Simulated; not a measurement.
# Cs4Si2As4, HSE06: a self-consistent calculation at fixed positions

Program: an electronic-structure code (development build), plane waves with its own PAW datasets. The cell is strained, with displaced atoms. It was generated, and needn't be a real material.

## Input

Lengths are in Å, energies in eV and positions fractional. Keys for the starting density, mixing and convergence are left out.

```yaml
crystal:
  lattice:
    - [-0.097671, -0.085935, 6.440807]
    - [7.016414, -3.901158, 3.161347]
    - [7.203181, 4.070913, -3.380802]
  atoms:
    - { symbol: Cs, position: [0.320573, 0.040195, 0.670699] }
    - { symbol: Cs, position: [0.6287, 0.000705, 0.322065] }
    - { symbol: Cs, position: [0.158633, 0.679599, 0.009223] }
    - { symbol: Cs, position: [0.843254, 0.317728, 0.963106] }
    - { symbol: Si, position: [0.236858, 0.534389, 0.491192] }
    - { symbol: Si, position: [0.731641, 0.467427, 0.525832] }
    - { symbol: As, position: [0.331624, 0.73859, 0.432304] }
    - { symbol: As, position: [0.642658, 0.287197, 0.554479] }
    - { symbol: As, position: [0.210542, 0.441186, 0.739883] }
    - { symbol: As, position: [0.862395, 0.569029, 0.252188] }
kpoints:
  mp_grid: { grid: [2, 2, 2], shift: [0, 0, 0] }
magnetization:
  spin_polarized: false
scf:
  occupations: { method: fermi_dirac }
hamiltonian:
  pseudopotentials: { kind: paw }
  xc: hse06
basis:
  ecutwfc: 420
```

## Result

The hybrid ran on the mesh above. Its free energy and density were then corrected to a 4×3×3 mesh, by adding the change that a PBE run showed between the two meshes.

- Free energy: -43404.9933 eV per cell, -4340.4993 eV per atom (its zero depends on the PAW datasets)
- Valence electrons: 104
- k-points at the start of the run: 8
- Spin: not polarised

Electrons near each atom are the smooth valence density's integral over a sphere (radii in Å: Cs 1.40, Si 1.40, As 1.40). The spheres may overlap, only waves up to 11 Å⁻¹ are summed, and the values aren't ionic charges.

| Atom | Electrons |
|---|---|
| Cs 1 | 6.70 |
| Cs 2 | 6.69 |
| Cs 3 | 6.70 |
| Cs 4 | 6.71 |
| Si 5 | 4.05 |
| Si 6 | 4.23 |
| As 7 | 14.47 |
| As 8 | 14.74 |
| As 9 | 14.18 |
| As 10 | 14.05 |

Long-wave Fourier components of the smooth valence density, as its integral over the cell times exp(-iG·r), in electrons:

| h k l | d, Å | Re | Im |
|---|---|---|---|
| 0 1 1 | 7.106 | 23.6 | -0.86 |
| 0 0 1 | 6.960 | -25.6 | 0.28 |
| 0 1 0 | 6.828 | -28.0 | -0.59 |
| 1 0 -1 | 5.931 | 1.79 | 5.56 |
| 1 1 0 | 5.798 | 3.74 | 5.14 |
| 1 1 -1 | 5.050 | -2.09 | -4.78 |
| 1 0 0 | 4.924 | -3.05 | -4.89 |
| 1 0 -2 | 4.192 | -16.8 | 2.36 |
| 0 1 2 | 4.102 | -9.26 | 1.00 |
| 1 -1 -1 | 4.064 | 19.5 | -4.45 |
| 1 2 0 | 4.044 | 10.7 | -6.74 |
| 1 1 1 | 4.031 | -23.5 | 3.55 |
| 0 2 1 | 4.021 | -11.9 | -1.53 |
| 0 1 -1 | 3.941 | -20.5 | 2.52 |

This state isn't known to be the ground state.
